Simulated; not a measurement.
# Pd2InDy, PBE +U: a self-consistent calculation at fixed positions

Program: an electronic-structure code (development build), plane waves with its own PAW datasets. The cell is strained, with displaced atoms. It was generated, and needn't be a real material.

## Input

Lengths are in Å, energies in eV and positions fractional. Keys for the starting density, mixing and convergence are left out.

```yaml
crystal:
  lattice:
    - [0.076619, 3.289061, 3.210776]
    - [3.381082, 0.010807, 3.276588]
    - [3.416592, 3.390383, -0.024703]
  atoms:
    - { symbol: Pd, position: [0.253883, 0.289363, 0.207317] }
    - { symbol: Pd, position: [0.797631, 0.730577, 0.72858] }
    - { symbol: In, position: [0.974177, 0.052002, 0.958647] }
    - { symbol: Dy, position: [0.5175, 0.557088, 0.428501] }
kpoints:
  mp_grid: { grid: [5, 5, 5], shift: [0.0, 0.5, 0.0] }
magnetization:
  spin_polarized: true
scf:
  occupations: { method: gaussian, width: 0.0157 }
hamiltonian:
  pseudopotentials: { kind: paw }
  xc: pbe
  hubbard:
    projectors: all-electron-ortho-atomic
    sites: [{ species: Dy, l: f, u_eff: 4.45 }]
basis:
  ecutwfc: 420
```

## Result

- Free energy: -30150.9179 eV per cell, -7537.7295 eV per atom (its zero depends on the PAW datasets)
- Energy extrapolated to zero smearing: -30150.9178 eV per cell
- Valence electrons: 69
- k-points at the start of the run: 63
- Spin: collinear
- Total spin moment of the cell: about 5.1 μB

Electrons near each atom are the smooth valence density's integral over a sphere (radii in Å: Pd 1.40, In 1.40, Dy 1.40). The spheres may overlap, only waves up to 11 Å⁻¹ are summed, and the values aren't ionic charges. The spin moments are the program's own, from other spheres that don't overlap.

| Atom | Electrons | Spin moment, μB |
|---|---|---|
| Pd 1 | 17.41 | 0.00 |
| Pd 2 | 17.44 | -0.01 |
| In 3 | 11.66 | 0.00 |
| Dy 4 | 17.94 | 5.00 |

Eigenvalues of the Hubbard occupation matrices (spin up; spin down):

- Dy 4 4f: 1.00 1.00 1.00 1.00 1.00 1.00 1.00; 0.01 0.01 0.01 0.01 0.02 1.00 1.00

Long-wave Fourier components of the smooth valence density, as its integral over the cell times exp(-iG·r), in electrons:

| h k l | d, Å | Re | Im |
|---|---|---|---|
| 0 0 1 | 3.890 | -2.54 | -3.66 |
| 1 1 1 | 3.850 | -6.06 | 1.17 |
| 0 1 0 | 3.838 | -10.1 | 2.53 |
| 1 0 0 | 3.736 | -1.79 | 2.42 |
| 0 1 1 | 3.359 | -3.22 | -2.83 |
| 1 0 1 | 3.332 | -4.48 | 6.91 |
| 1 1 0 | 3.255 | -4.39 | -1.79 |
| 1 1 2 | 2.406 | 33.5 | 9.73 |
| 0 1 -1 | 2.361 | 29.2 | -15.3 |
| 1 2 1 | 2.353 | 33.2 | -6.63 |
| 1 -1 0 | 2.327 | 31.9 | 3.46 |
| 1 0 -1 | 2.322 | 31.1 | -12.3 |
| 2 1 1 | 2.297 | 32.6 | -3.08 |
| 1 2 2 | 2.039 | -5.32 | -0.65 |

This state isn't known to be the ground state. An open f shell has many self-consistent states, and a run often ends in a higher one.
